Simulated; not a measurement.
# O2Eu2Cl2, PBE: a self-consistent calculation at fixed positions

Program: an electronic-structure code (development build), plane waves with its own PAW datasets. The cell matches entry 1542170 of the Crystallography Open Database, at 1.010 times its volume per atom.

## Input

Lengths are in Å, energies in eV and positions fractional. Keys for the starting density, mixing and convergence are left out.

```yaml
crystal:
  lattice:
    - [3.978064, 0.0, 0.0]
    - [0.0, 3.978064, 0.0]
    - [0.0, 0.0, 6.717737]
  atoms:
    - { symbol: O, position: [0.0, 0.0, 0.0] }
    - { symbol: O, position: [0.5, 0.5, 0.0] }
    - { symbol: Eu, position: [0.0, 0.5, 0.17] }
    - { symbol: Eu, position: [0.5, 0.0, 0.83] }
    - { symbol: Cl, position: [0.0, 0.5, 0.63] }
    - { symbol: Cl, position: [0.5, 0.0, 0.37] }
kpoints:
  mp_grid: { grid: [5, 5, 3], shift: [0.5, 0.5, 0.5] }
magnetization:
  spin_polarized: false
scf:
  occupations: { method: fermi_dirac }
  lower_state_search: "off"
hamiltonian:
  pseudopotentials: { kind: paw }
  xc: pbe
basis:
  ecutwfc: 420
```

## Result

- Free energy: -20825.7878 eV per cell, -3470.9646 eV per atom (its zero depends on the PAW datasets)
- Energy extrapolated to zero smearing: -20825.0397 eV per cell
- Valence electrons: 60
- k-points at the start of the run: 12
- Spin: not polarised

Electrons near each atom are the smooth valence density's integral over a sphere (radii in Å: O 0.95, Eu 1.40, Cl 1.28). The spheres may overlap, only waves up to 11 Å⁻¹ are summed, and the values aren't ionic charges.

| Atom | Electrons |
|---|---|
| O 1 | 5.70 |
| O 2 | 5.70 |
| Eu 3 | 14.78 |
| Eu 4 | 14.78 |
| Cl 5 | 6.24 |
| Cl 6 | 6.24 |

Long-wave Fourier components of the smooth valence density, as its integral over the cell times exp(-iG·r), in electrons:

| h k l | d, Å | Re | Im |
|---|---|---|---|
| 0 0 1 | 6.718 | 17.2 | 0.00 |
| 0 1 1 | 3.423 | 0.00 | 12.6 |
| 0 1 -1 | 3.423 | 0.00 | -12.6 |
| 1 0 1 | 3.423 | 0.00 | -12.6 |
| 1 0 -1 | 3.423 | 0.00 | 12.6 |
| 0 0 2 | 3.359 | -2.04 | 0.00 |
| 1 1 0 | 2.813 | -15.8 | 0.00 |
| 1 -1 0 | 2.813 | -15.8 | 0.00 |
| 1 1 1 | 2.595 | 3.95 | 0.00 |
| 1 1 -1 | 2.595 | 3.95 | 0.00 |
| 1 -1 1 | 2.595 | 3.95 | 0.00 |
| 1 -1 -1 | 2.595 | 3.95 | 0.00 |
| 0 1 2 | 2.566 | 0.00 | 19.3 |
| 0 1 -2 | 2.566 | 0.00 | -19.3 |

This state isn't known to be the ground state.
